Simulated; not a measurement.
# HOs, a composed functional: a self-consistent calculation at fixed positions

Program: an electronic-structure code (development build), plane waves with its own PAW datasets. The cell is a known structure type with other elements put in, at an estimated volume. It was generated, and needn't be a real material.

## Input

Lengths are in Å, energies in eV and positions fractional. Keys for the starting density, mixing and convergence are left out.

```yaml
crystal:
  lattice:
    - [2.773108, 0.0, 0.0]
    - [0.0, 2.773108, 0.0]
    - [0.0, 0.0, 2.773108]
  atoms:
    - { symbol: H, position: [0.5, 0.5, 0.5] }
    - { symbol: Os, position: [0.0, 0.0, 0.0] }
kpoints:
  mp_grid: { grid: [6, 6, 6], shift: [0.0, 0.0, 0.0] }
magnetization:
  spin_polarized: false
scf:
  occupations: { method: methfessel_paxton, width: 0.0477 }
  lower_state_search: "off"
hamiltonian:
  pseudopotentials: { kind: paw }
  xc: { exchange: r2scan, correlation: pbe }
basis:
  ecutwfc: 500
```

## Result

- Free energy: -11408.2390 eV per cell, -5704.1195 eV per atom (its zero depends on the PAW datasets)
- Energy extrapolated to zero smearing: -11408.2390 eV per cell
- Valence electrons: 17
- k-points at the start of the run: 20
- Spin: not polarised

Electrons near each atom are the smooth valence density's integral over a sphere (radii in Å: H 0.66, Os 1.40). The spheres may overlap, only waves up to 11 Å⁻¹ are summed, and the values aren't ionic charges.

| Atom | Electrons |
|---|---|
| H 1 | 0.50 |
| Os 2 | 14.65 |

Long-wave Fourier components of the smooth valence density, as its integral over the cell times exp(-iG·r), in electrons:

| h k l | d, Å | Re | Im |
|---|---|---|---|
| 0 0 1 | 2.773 | 7.75 | 0.00 |
| 0 1 0 | 2.773 | 7.75 | 0.00 |
| 1 0 0 | 2.773 | 7.75 | 0.00 |
| 0 1 1 | 1.961 | 5.26 | 0.00 |
| 0 1 -1 | 1.961 | 5.26 | 0.00 |
| 1 0 1 | 1.961 | 5.26 | 0.00 |
| 1 0 -1 | 1.961 | 5.26 | 0.00 |
| 1 1 0 | 1.961 | 5.26 | 0.00 |
| 1 -1 0 | 1.961 | 5.26 | 0.00 |
| 1 1 1 | 1.601 | 2.92 | 0.00 |
| 1 1 -1 | 1.601 | 2.92 | 0.00 |
| 1 -1 1 | 1.601 | 2.92 | 0.00 |
| 1 -1 -1 | 1.601 | 2.92 | 0.00 |
| 0 0 2 | 1.387 | 2.19 | 0.00 |

This state isn't known to be the ground state.
